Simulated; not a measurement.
# Lu2Cr2O8, r2SCAN: a self-consistent calculation at fixed positions

Program: an electronic-structure code (development build), plane waves with its own PAW datasets. The cell is a known structure type with other elements put in, at an estimated volume. It was generated, and needn't be a real material.

## Input

Lengths are in Å, energies in eV and positions fractional. Keys for the starting density, mixing and convergence are left out.

```yaml
crystal:
  lattice:
    - [-3.540513, 3.540513, 3.109782]
    - [3.540513, -3.540513, 3.109782]
    - [3.540513, 3.540513, -3.109782]
  atoms:
    - { symbol: Lu, position: [0.0, 0.0, 0.0] }
    - { symbol: Lu, position: [0.75, 0.25, 0.5] }
    - { symbol: Cr, position: [0.5, 0.5, 0.0] }
    - { symbol: Cr, position: [0.25, 0.75, 0.5] }
    - { symbol: O, position: [0.514, 0.332, 0.182] }
    - { symbol: O, position: [0.082, 0.4, 0.318] }
    - { symbol: O, position: [0.15, 0.332, 0.818] }
    - { symbol: O, position: [0.082, 0.764, 0.682] }
    - { symbol: O, position: [0.236, 0.918, 0.318] }
    - { symbol: O, position: [0.668, 0.486, 0.818] }
    - { symbol: O, position: [0.6, 0.918, 0.682] }
    - { symbol: O, position: [0.668, 0.85, 0.182] }
kpoints:
  mp_grid: { grid: [4, 4, 4], shift: [0.5, 0.5, 0.5] }
magnetization:
  spin_polarized: false
scf:
  occupations: { method: fermi_dirac, width: 0.0352 }
  lower_state_search: "off"
hamiltonian:
  pseudopotentials: { kind: paw }
  xc: r2scan
basis:
  ecutwfc: 500
```

## Result

- Free energy: -40813.1984 eV per cell, -3401.0999 eV per atom (its zero depends on the PAW datasets)
- Energy extrapolated to zero smearing: -40813.1716 eV per cell
- Valence electrons: 126
- k-points at the start of the run: 11
- Spin: not polarised

Electrons near each atom are the smooth valence density's integral over a sphere (radii in Å: Lu 1.40, Cr 1.40, O 0.95). The spheres may overlap, only waves up to 11 Å⁻¹ are summed, and the values aren't ionic charges.

| Atom | Electrons |
|---|---|
| Lu 1 | 22.81 |
| Lu 2 | 22.81 |
| Cr 3 | 16.71 |
| Cr 4 | 16.71 |
| O 5 | 5.79 |
| O 6 | 5.79 |
| O 7 | 5.79 |
| O 8 | 5.79 |
| O 9 | 5.79 |
| O 10 | 5.79 |
| O 11 | 5.79 |
| O 12 | 5.79 |

Long-wave Fourier components of the smooth valence density, as its integral over the cell times exp(-iG·r), in electrons:

| h k l | d, Å | Re | Im |
|---|---|---|---|
| 0 1 0 | 4.673 | 7.32 | -7.32 |
| 0 1 -1 | 4.673 | 7.32 | 7.32 |
| 1 0 0 | 4.673 | 7.32 | 7.32 |
| 1 0 -1 | 4.673 | 7.32 | -7.32 |
| 1 -1 -1 | 3.541 | 64.1 | 0.00 |
| 1 -1 1 | 3.541 | 64.1 | 0.00 |
| 0 1 1 | 2.822 | 0.74 | 0.74 |
| 1 -2 0 | 2.822 | 0.74 | -0.74 |
| 1 -2 1 | 2.822 | 0.74 | 0.74 |
| 2 -1 0 | 2.822 | 0.74 | -0.74 |
| 2 -1 -1 | 2.822 | 0.74 | 0.74 |
| 0 1 -2 | 2.822 | 0.74 | -0.74 |
| 1 0 1 | 2.822 | 0.74 | -0.74 |
| 1 0 -2 | 2.822 | 0.74 | 0.74 |

This state isn't known to be the ground state.
